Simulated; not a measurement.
# Rh2Te2, PBE: a self-consistent calculation at fixed positions

Program: an electronic-structure code (development build), plane waves with its own PAW datasets. The cell is disordered. It was generated, and needn't be a real material.

## Input

Lengths are in Å, energies in eV and positions fractional. Keys for the starting density, mixing and convergence are left out.

```yaml
crystal:
  lattice:
    - [4.932399, 0.745083, 0.132912]
    - [-0.269515, 4.280837, 0.415104]
    - [-0.03048, 0.238199, 4.104723]
  atoms:
    - { symbol: Rh, position: [0.43517, 0.896335, 0.00149] }
    - { symbol: Rh, position: [0.807245, 0.369064, 0.917356] }
    - { symbol: Te, position: [0.21619, 0.391821, 0.416191] }
    - { symbol: Te, position: [0.857678, 0.920523, 0.48078] }
kpoints:
  mp_grid: { grid: [4, 4, 5], shift: [0.5, 0.5, 0.0] }
magnetization:
  spin_polarized: false
scf:
  occupations: { method: fermi_dirac }
  lower_state_search: "off"
hamiltonian:
  pseudopotentials: { kind: paw }
  xc: pbe
basis:
  ecutwfc: 420
```

## Result

- Free energy: -26764.0214 eV per cell, -6691.0053 eV per atom (its zero depends on the PAW datasets)
- Energy extrapolated to zero smearing: -26763.9501 eV per cell
- Valence electrons: 66
- k-points at the start of the run: 40
- Spin: not polarised

Electrons near each atom are the smooth valence density's integral over a sphere (radii in Å: Rh 1.40, Te 1.40). The spheres may overlap, only waves up to 11 Å⁻¹ are summed, and the values aren't ionic charges.

| Atom | Electrons |
|---|---|
| Rh 1 | 15.99 |
| Rh 2 | 16.13 |
| Te 3 | 14.06 |
| Te 4 | 14.11 |

Long-wave Fourier components of the smooth valence density, as its integral over the cell times exp(-iG·r), in electrons:

| h k l | d, Å | Re | Im |
|---|---|---|---|
| 1 0 0 | 4.970 | 2.57 | 5.17 |
| 0 1 0 | 4.242 | 2.70 | -3.46 |
| 0 0 1 | 4.062 | 2.98 | -0.84 |
| 1 1 0 | 3.373 | -6.69 | -4.21 |
| 0 1 1 | 3.186 | 2.01 | -0.79 |
| 1 0 1 | 3.168 | -23.8 | 5.68 |
| 1 0 -1 | 3.123 | -5.49 | 5.02 |
| 1 -1 0 | 3.098 | -7.69 | 10.8 |
| 1 1 1 | 2.780 | 11.4 | -24.2 |
| 0 1 -1 | 2.733 | -1.16 | 1.27 |
| 1 -1 -1 | 2.595 | -33.0 | -3.21 |
| 2 0 0 | 2.485 | -9.24 | 16.8 |
| 1 1 -1 | 2.442 | -4.23 | -30.7 |
| 1 -1 1 | 2.350 | -19.1 | -15.3 |

This state isn't known to be the ground state.
